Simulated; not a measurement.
# Ca3HB, a composed functional: a self-consistent calculation at fixed positions

Program: an electronic-structure code (development build), plane waves with its own PAW datasets. The cell is a known structure type with other elements put in, then strained and with its atoms displaced. It was generated, and needn't be a real material.

## Input

Lengths are in Å, energies in eV and positions fractional. Keys for the starting density, mixing and convergence are left out.

```yaml
crystal:
  lattice:
    - [4.362813, 0.115531, 0.057611]
    - [0.115531, 4.296926, -0.024582]
    - [0.057611, -0.024582, 4.516164]
  atoms:
    - { symbol: Ca, position: [0.002969, 0.471724, 0.494529] }
    - { symbol: Ca, position: [0.499601, 0.997528, 0.486297] }
    - { symbol: Ca, position: [0.504405, 0.505863, 0.000406] }
    - { symbol: H, position: [0.007975, 0.996758, 0.98826] }
    - { symbol: B, position: [0.499852, 0.481705, 0.473232] }
kpoints:
  mp_grid: { grid: [4, 4, 4], shift: [0.0, 0.0, 0.5] }
magnetization:
  spin_polarized: false
scf:
  occupations: { method: fermi_dirac, width: 0.021 }
  lower_state_search: "off"
hamiltonian:
  pseudopotentials: { kind: paw }
  xc: { exchange: { rpbe: 0.49, slater: 0.51 }, correlation: lda }
basis:
  ecutwfc: 420
```

## Result

- Free energy: -5585.1926 eV per cell, -1117.0385 eV per atom (its zero depends on the PAW datasets)
- Energy extrapolated to zero smearing: -5585.1914 eV per cell
- Valence electrons: 34
- k-points at the start of the run: 32
- Spin: not polarised

Electrons near each atom are the smooth valence density's integral over a sphere (radii in Å: Ca 1.40, H 0.66, B 1.15). The spheres may overlap, only waves up to 11 Å⁻¹ are summed, and the values aren't ionic charges.

| Atom | Electrons |
|---|---|
| Ca 1 | 9.03 |
| Ca 2 | 9.10 |
| Ca 3 | 8.94 |
| H 4 | 0.55 |
| B 5 | 3.28 |

Long-wave Fourier components of the smooth valence density, as its integral over the cell times exp(-iG·r), in electrons:

| h k l | d, Å | Re | Im |
|---|---|---|---|
| 0 0 1 | 4.515 | -9.09 | -1.28 |
| 1 0 0 | 4.357 | -8.95 | -0.01 |
| 0 1 0 | 4.292 | -8.74 | -1.18 |
| 1 0 1 | 3.177 | -3.33 | 0.93 |
| 1 1 0 | 3.143 | -3.18 | -1.21 |
| 0 1 -1 | 3.130 | -3.31 | 1.30 |
| 1 0 -1 | 3.095 | -3.30 | -0.41 |
| 0 1 1 | 3.092 | -3.42 | 1.41 |
| 1 -1 0 | 2.979 | -3.07 | 0.97 |
| 1 1 1 | 2.592 | 14.3 | 0.84 |
| 1 1 -1 | 2.567 | 14.2 | -0.04 |
| 1 -1 1 | 2.517 | 13.9 | -0.45 |
| 1 -1 -1 | 2.457 | 13.6 | -1.29 |
| 0 0 2 | 2.257 | 13.9 | 1.41 |

This state isn't known to be the ground state.
